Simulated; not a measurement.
# HoGe, a composed functional: a self-consistent calculation at fixed positions

Program: an electronic-structure code (development build), plane waves with its own PAW datasets. The cell is a known structure type with other elements put in, then strained and with its atoms displaced. It was generated, and needn't be a real material.

## Input

Lengths are in Å, energies in eV and positions fractional. Keys for the starting density, mixing and convergence are left out.

```yaml
crystal:
  lattice:
    - [-0.012989, 2.905734, 2.837942]
    - [2.805371, 0.031677, 2.793276]
    - [2.829757, 2.885454, 0.007291]
  atoms:
    - { symbol: Ho, position: [0.485591, 0.54425, 0.491164] }
    - { symbol: Ge, position: [0.954954, 0.033345, 0.00257] }
kpoints:
  mp_grid: { grid: [5, 6, 6], shift: [0.5, 0.0, 0.5] }
magnetization:
  spin_polarized: false
scf:
  occupations: { method: fermi_dirac }
  lower_state_search: "off"
hamiltonian:
  pseudopotentials: { kind: paw }
  xc:
    exchange: { pbe: { weight: 1.0, kappa: 0.632, mu: 0.2077 } }
    correlation: lda
basis:
  ecutwfc: 420
```

## Result

- Free energy: -15697.6641 eV per cell, -7848.8320 eV per atom (its zero depends on the PAW datasets)
- Energy extrapolated to zero smearing: -15697.3528 eV per cell
- Valence electrons: 35
- k-points at the start of the run: 90
- Spin: not polarised

Electrons near each atom are the smooth valence density's integral over a sphere (radii in Å: Ho 1.40, Ge 1.40). The spheres may overlap, only waves up to 11 Å⁻¹ are summed, and the values aren't ionic charges.

| Atom | Electrons |
|---|---|
| Ho 1 | 19.05 |
| Ge 2 | 13.08 |

Long-wave Fourier components of the smooth valence density, as its integral over the cell times exp(-iG·r), in electrons:

| h k l | d, Å | Re | Im |
|---|---|---|---|
| 1 0 0 | 3.307 | -4.53 | 1.58 |
| 1 1 1 | 3.287 | -4.05 | 2.50 |
| 0 0 1 | 3.276 | -4.13 | -0.97 |
| 0 1 0 | 3.238 | -3.78 | 1.81 |
| 1 0 1 | 2.879 | 22.2 | 4.44 |
| 0 1 1 | 2.824 | 21.8 | -4.97 |
| 1 1 0 | 2.811 | 22.1 | -1.71 |
| 2 1 1 | 2.030 | 16.5 | 2.05 |
| 1 1 2 | 2.020 | 16.8 | -0.43 |
| 1 -1 0 | 2.012 | 15.3 | 6.87 |
| 1 0 -1 | 2.006 | 16.4 | 2.47 |
| 0 1 -1 | 1.993 | 16.0 | -4.47 |
| 1 2 1 | 1.979 | 15.6 | -4.80 |
| 2 0 1 | 1.738 | -2.10 | 1.54 |

This state isn't known to be the ground state.
